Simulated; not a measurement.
# S2Se2Te4, HSE06: a self-consistent calculation at fixed positions

Program: an electronic-structure code (development build), plane waves with its own PAW datasets. The cell is a known structure type with other elements put in, at an estimated volume. It was generated, and needn't be a real material.

## Input

Lengths are in Å, energies in eV and positions fractional. Keys for the starting density, mixing and convergence are left out.

```yaml
crystal:
  lattice:
    - [4.093853, 0.0, 0.0]
    - [2.046927, -12.020403, 0.0]
    - [0.0, 0.0, -4.095777]
  atoms:
    - { symbol: S, position: [0.17718, 0.64564, 0.75] }
    - { symbol: S, position: [0.82282, 0.35436, 0.25] }
    - { symbol: Se, position: [0.29623, 0.40754, 0.75] }
    - { symbol: Se, position: [0.70377, 0.59246, 0.25] }
    - { symbol: Te, position: [0.92738, 0.14524, 0.75] }
    - { symbol: Te, position: [0.07262, 0.85476, 0.25] }
    - { symbol: Te, position: [0.57285, 0.8543, 0.75] }
    - { symbol: Te, position: [0.42715, 0.1457, 0.25] }
kpoints:
  mp_grid: { grid: [3, 1, 3], shift: [0, 0, 0] }
magnetization:
  spin_polarized: false
scf:
  occupations: { method: gaussian, width: 0.1895 }
hamiltonian:
  pseudopotentials: { kind: paw }
  xc: hse06
basis:
  ecutwfc: 420
```

## Result

The hybrid ran on the mesh above. Its free energy and density were then corrected to a 5×2×5 mesh, by adding the change that a PBE run showed between the two meshes.

- Free energy: -40676.5982 eV per cell, -5084.5748 eV per atom (its zero depends on the PAW datasets)
- Valence electrons: 108
- k-points at the start of the run: 4
- Spin: not polarised

Electrons near each atom are the smooth valence density's integral over a sphere (radii in Å: S 1.32, Se 1.40, Te 1.40). The spheres may overlap, only waves up to 11 Å⁻¹ are summed, and the values aren't ionic charges.

| Atom | Electrons |
|---|---|
| S 1 | 4.88 |
| S 2 | 4.88 |
| Se 3 | 14.54 |
| Se 4 | 14.54 |
| Te 5 | 14.07 |
| Te 6 | 14.07 |
| Te 7 | 14.06 |
| Te 8 | 14.06 |

Long-wave Fourier components of the smooth valence density, as its integral over the cell times exp(-iG·r), in electrons:

| h k l | d, Å | Re | Im |
|---|---|---|---|
| 0 1 0 | 12.020 | 4.54 | 0.00 |
| 0 2 0 | 6.010 | -4.98 | 0.00 |
| 1 0 0 | 4.036 | -3.93 | 0.00 |
| 1 1 0 | 4.036 | -3.93 | 0.00 |
| 0 3 0 | 4.007 | -30.9 | 0.00 |
| 0 1 1 | 3.877 | 7.93 | 0.00 |
| 0 1 -1 | 3.877 | -7.93 | 0.00 |
| 1 2 0 | 3.646 | 12.0 | 0.00 |
| 1 -1 0 | 3.646 | 12.0 | 0.00 |
| 0 2 1 | 3.385 | -15.4 | 0.00 |
| 0 2 -1 | 3.385 | 15.4 | 0.00 |
| 1 3 0 | 3.117 | -17.8 | 0.00 |
| 1 -2 0 | 3.117 | -17.8 | 0.00 |
| 0 4 0 | 3.005 | -51.4 | 0.00 |

This state isn't known to be the ground state.
